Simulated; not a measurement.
# Yb2O2Se, ωPBEh: a self-consistent calculation at fixed positions

Program: an electronic-structure code (development build), plane waves with its own PAW datasets. The cell is a known structure type with other elements put in, at an estimated volume. It was generated, and needn't be a real material.

## Input

Lengths are in Å, energies in eV and positions fractional. Keys for the starting density, mixing and convergence are left out.

```yaml
crystal:
  lattice:
    - [1.872603, 3.243441, 0.0]
    - [-1.872603, 3.243441, 0.0]
    - [0.0, 0.0, 6.555491]
  atoms:
    - { symbol: Yb, position: [0.3333, 0.3334, 0.29] }
    - { symbol: Yb, position: [0.6667, 0.6666, 0.71] }
    - { symbol: O, position: [0.3333, 0.3334, 0.62] }
    - { symbol: O, position: [0.6667, 0.6666, 0.38] }
    - { symbol: Se, position: [0.0, 0.0, 0.0] }
kpoints:
  mp_grid: { grid: [3, 3, 2], shift: [0, 0, 0] }
magnetization:
  spin_polarized: false
scf:
  occupations: { method: fermi_dirac }
hamiltonian:
  pseudopotentials: { kind: paw }
  xc: wpbeh
basis:
  ecutwfc: 420
```

## Result

The hybrid ran on the mesh above. Its free energy and density were then corrected to a 6×6×3 mesh, by adding the change that a PBE run showed between the two meshes.

- Free energy: -34181.3132 eV per cell, -6836.2626 eV per atom (its zero depends on the PAW datasets)
- Valence electrons: 76
- k-points at the start of the run: 8
- Spin: not polarised

Electrons near each atom are the smooth valence density's integral over a sphere (radii in Å: Yb 1.40, O 0.95, Se 1.40). The spheres may overlap, only waves up to 11 Å⁻¹ are summed, and the values aren't ionic charges.

| Atom | Electrons |
|---|---|
| Yb 1 | 22.20 |
| Yb 2 | 22.20 |
| O 3 | 5.78 |
| O 4 | 5.78 |
| Se 5 | 15.19 |

Long-wave Fourier components of the smooth valence density, as the integral over the cell of the density times exp(-iG·r), in electrons:

| h k l | d, Å | Re | Im |
|---|---|---|---|
| 0 0 1 | 6.556 | -4.51 | 0.00 |
| 0 0 2 | 3.278 | -18.0 | 0.00 |
| 0 1 0 | 3.243 | -10.5 | 0.00 |
| 1 0 0 | 3.243 | -10.5 | 0.00 |
| 1 1 0 | 3.243 | -10.5 | 0.00 |
| 0 1 1 | 2.907 | -3.61 | 0.00 |
| 0 1 -1 | 2.907 | 39.6 | 0.00 |
| 1 0 1 | 2.907 | -3.63 | 0.00 |
| 1 0 -1 | 2.907 | 39.6 | 0.00 |
| 1 1 1 | 2.907 | 39.6 | 0.00 |
| 1 1 -1 | 2.907 | -3.63 | 0.00 |
| 0 1 2 | 2.305 | 25.6 | 0.00 |
| 0 1 -2 | 2.305 | 15.6 | 0.00 |
| 1 0 2 | 2.305 | 25.6 | 0.00 |

A later search on this cell and these settings reached a state 21 meV per atom lower, so the state above isn't the ground state.
